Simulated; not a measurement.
# Zr2Ga2O6, a composed functional: a self-consistent calculation at fixed positions

Program: an electronic-structure code (development build), plane waves with its own PAW datasets. The cell is a known structure type with other elements put in, at an estimated volume. It was generated, and needn't be a real material.

## Input

Lengths are in Å, energies in eV and positions fractional. Keys for the starting density, mixing and convergence are left out.

```yaml
crystal:
  lattice:
    - [5.296907, 0.0, 0.0]
    - [-2.648453, 4.587256, 0.0]
    - [0.0, -3.058167, 5.786313]
  atoms:
    - { symbol: Zr, position: [0.0, 0.0, 0.0] }
    - { symbol: Zr, position: [0.5, 0.0, 0.5] }
    - { symbol: Ga, position: [0.25, 0.5, 0.75] }
    - { symbol: Ga, position: [0.75, 0.5, 0.25] }
    - { symbol: O, position: [0.5195, 0.5, 0.75] }
    - { symbol: O, position: [0.25, 0.7695, 0.75] }
    - { symbol: O, position: [0.9805, 0.2305, 0.75] }
    - { symbol: O, position: [0.4805, 0.5, 0.25] }
    - { symbol: O, position: [0.75, 0.2305, 0.25] }
    - { symbol: O, position: [0.0195, 0.7695, 0.25] }
kpoints:
  mp_grid: { grid: [2, 3, 2], shift: [0, 0, 0] }
magnetization:
  spin_polarized: false
scf:
  occupations: { method: methfessel_paxton, width: 0.0241 }
hamiltonian:
  pseudopotentials: { kind: paw }
  xc: { preset: r2scan0, exx: 0.1 }
basis:
  ecutwfc: 500
```

## Result

The hybrid ran on the mesh above. Its free energy and density were then corrected to a 4×5×3 mesh, by adding the change that an r2SCAN run showed between the two meshes.

- Free energy: -19364.7985 eV per cell, -1936.4799 eV per atom (its zero depends on the PAW datasets)
- Valence electrons: 86
- k-points at the start of the run: 8
- Spin: not polarised

Electrons near each atom are the smooth valence density's integral over a sphere (radii in Å: Zr 1.40, Ga 1.40, O 0.95). The spheres may overlap, only waves up to 11 Å⁻¹ are summed, and the values aren't ionic charges.

| Atom | Electrons |
|---|---|
| Zr 1 | 9.58 |
| Zr 2 | 9.57 |
| Ga 3 | 18.26 |
| Ga 4 | 18.26 |
| O 5 | 6.12 |
| O 6 | 6.12 |
| O 7 | 6.11 |
| O 8 | 6.12 |
| O 9 | 6.12 |
| O 10 | 6.11 |

Long-wave Fourier components of the smooth valence density, as its integral over the cell times exp(-iG·r), in electrons:

| h k l | d, Å | Re | Im |
|---|---|---|---|
| 1 0 0 | 4.435 | 0.02 | 0.00 |
| 1 0 -1 | 4.056 | -13.1 | 0.00 |
| 1 -1 1 | 4.056 | -13.1 | 0.00 |
| 0 1 0 | 4.056 | -13.2 | 0.00 |
| 1 0 1 | 3.152 | 37.8 | 0.00 |
| 0 1 -2 | 3.152 | 37.9 | 0.00 |
| 1 -1 -1 | 3.152 | 37.8 | 0.00 |
| 0 0 2 | 2.893 | -33.6 | 0.00 |
| 1 0 -2 | 2.768 | -0.08 | 0.00 |
| 1 -1 2 | 2.768 | 0.10 | 0.00 |
| 1 -2 1 | 2.648 | 16.4 | 0.00 |
| 2 -1 0 | 2.648 | 16.4 | 0.00 |
| 1 1 -1 | 2.648 | 16.4 | 0.00 |
| 1 1 0 | 2.408 | 17.2 | 0.00 |

This state isn't known to be the ground state.
